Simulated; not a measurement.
# Br2Re6, revPBE: a self-consistent calculation at fixed positions

Program: an electronic-structure code (development build), plane waves with its own PAW datasets. The cell is a known structure type with other elements put in, then strained and with its atoms displaced. It was generated, and needn't be a real material.

## Input

Lengths are in Å, energies in eV and positions fractional. Keys for the starting density, mixing and convergence are left out.

```yaml
crystal:
  lattice:
    - [3.417746, 0.0029, 0.001444]
    - [1.7042, -5.595637, -0.034338]
    - [-0.003627, -0.054648, -8.582091]
  atoms:
    - { symbol: Br, position: [0.782825, 0.486587, 0.770463] }
    - { symbol: Br, position: [0.24485, 0.531718, 0.26301] }
    - { symbol: Re, position: [0.403077, 0.12731, 0.737832] }
    - { symbol: Re, position: [0.581147, 0.849967, 0.255977] }
    - { symbol: Re, position: [0.097577, 0.744668, 0.907697] }
    - { symbol: Re, position: [0.933698, 0.259755, 0.420407] }
    - { symbol: Re, position: [0.849637, 0.29452, 0.080962] }
    - { symbol: Re, position: [0.167077, 0.685473, 0.513537] }
kpoints:
  mp_grid: { grid: [6, 3, 2], shift: [0.5, 0.0, 0.5] }
magnetization:
  spin_polarized: false
scf:
  occupations: { method: fermi_dirac, width: 0.0257 }
  lower_state_search: "off"
hamiltonian:
  pseudopotentials: { kind: paw }
  xc: revpbe
basis:
  ecutwfc: 420
```

## Result

- Free energy: -70819.2168 eV per cell, -8852.4021 eV per atom (its zero depends on the PAW datasets)
- Energy extrapolated to zero smearing: -70819.2024 eV per cell
- Valence electrons: 104
- k-points at the start of the run: 18
- Spin: not polarised

Electrons near each atom are the smooth valence density's integral over a sphere (radii in Å: Br 1.40, Re 1.40). The spheres may overlap, only waves up to 11 Å⁻¹ are summed, and the values aren't ionic charges.

| Atom | Electrons |
|---|---|
| Br 1 | 6.41 |
| Br 2 | 6.83 |
| Re 3 | 13.13 |
| Re 4 | 13.35 |
| Re 5 | 13.25 |
| Re 6 | 13.25 |
| Re 7 | 13.17 |
| Re 8 | 13.37 |

Long-wave Fourier components of the smooth valence density, as its integral over the cell times exp(-iG·r), in electrons:

| h k l | d, Å | Re | Im |
|---|---|---|---|
| 0 0 1 | 8.582 | -3.57 | -4.67 |
| 0 1 0 | 5.597 | -3.80 | 1.25 |
| 0 1 1 | 4.715 | 1.70 | 2.11 |
| 0 1 -1 | 4.661 | 0.26 | -2.80 |
| 0 0 2 | 4.291 | -3.28 | 9.09 |
| 0 1 2 | 3.426 | -19.4 | 1.23 |
| 0 1 -2 | 3.385 | -2.18 | 1.01 |
| 1 0 0 | 3.270 | 10.7 | -2.83 |
| 1 1 0 | 3.267 | 1.97 | -2.92 |
| 1 0 -1 | 3.061 | -11.5 | 7.91 |
| 1 1 1 | 3.056 | -9.25 | -2.56 |
| 1 0 1 | 3.051 | 11.4 | 5.93 |
| 1 1 -1 | 3.050 | 12.5 | 2.19 |
| 0 0 3 | 2.861 | -6.78 | -5.79 |

This state isn't known to be the ground state.
